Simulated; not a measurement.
# CsSbF6, PBE: a self-consistent calculation at fixed positions

Program: an electronic-structure code (development build), plane waves with its own PAW datasets. The cell is strained, with displaced atoms. It was generated, and needn't be a real material.

## Input

Lengths are in Å, energies in eV and positions fractional. Keys for the starting density, mixing and convergence are left out.

```yaml
crystal:
  lattice:
    - [4.05894, 2.380076, 2.757334]
    - [-4.023054, 2.351413, 2.729582]
    - [-0.00688, -4.742855, 2.752876]
  atoms:
    - { symbol: Cs, position: [0.499236, 0.50241, 0.503132] }
    - { symbol: Sb, position: [0.005488, 0.998289, 0.998473] }
    - { symbol: F, position: [0.19906, 0.286618, 0.924565] }
    - { symbol: F, position: [0.912923, 0.202075, 0.285987] }
    - { symbol: F, position: [0.282898, 0.918509, 0.204842] }
    - { symbol: F, position: [0.797468, 0.721621, 0.081534] }
    - { symbol: F, position: [0.082586, 0.79992, 0.723608] }
    - { symbol: F, position: [0.721793, 0.083748, 0.801217] }
kpoints:
  mp_grid: { grid: [4, 4, 4], shift: [0.0, 0.5, 0.0] }
magnetization:
  spin_polarized: false
scf:
  occupations: { method: fermi_dirac }
  lower_state_search: "off"
hamiltonian:
  pseudopotentials: { kind: paw }
  xc: pbe
basis:
  ecutwfc: 420
```

## Result

- Free energy: -17009.2449 eV per cell, -2126.1556 eV per atom (its zero depends on the PAW datasets)
- Energy extrapolated to zero smearing: -17009.2449 eV per cell
- Valence electrons: 66
- k-points at the start of the run: 32
- Spin: not polarised

Electrons near each atom are the smooth valence density's integral over a sphere (radii in Å: Cs 1.40, Sb 1.40, F 0.96). The spheres may overlap, only waves up to 11 Å⁻¹ are summed, and the values aren't ionic charges.

| Atom | Electrons |
|---|---|
| Cs 1 | 6.68 |
| Sb 2 | 14.28 |
| F 3 | 6.73 |
| F 4 | 6.70 |
| F 5 | 6.73 |
| F 6 | 6.72 |
| F 7 | 6.75 |
| F 8 | 6.73 |

Long-wave Fourier components of the smooth valence density, as its integral over the cell times exp(-iG·r), in electrons:

| h k l | d, Å | Re | Im |
|---|---|---|---|
| 0 0 1 | 5.390 | 18.7 | -0.01 |
| 1 0 0 | 5.368 | 18.6 | -0.16 |
| 0 1 0 | 5.317 | 18.5 | 0.15 |
| 1 0 -1 | 4.101 | 15.7 | -0.70 |
| 0 1 -1 | 4.075 | 15.5 | 0.32 |
| 1 -1 0 | 4.041 | 15.1 | 0.06 |
| 1 0 1 | 3.563 | 14.4 | -0.04 |
| 1 1 0 | 3.560 | 14.6 | -0.11 |
| 0 1 1 | 3.549 | 13.9 | 0.11 |
| 1 1 -1 | 3.260 | 12.2 | -0.19 |
| 1 -1 -1 | 3.234 | 12.6 | -0.47 |
| 1 -1 1 | 3.232 | 12.6 | -0.06 |
| 1 1 1 | 2.747 | -19.7 | 0.79 |
| 0 0 2 | 2.695 | -1.96 | 0.74 |

This state isn't known to be the ground state.
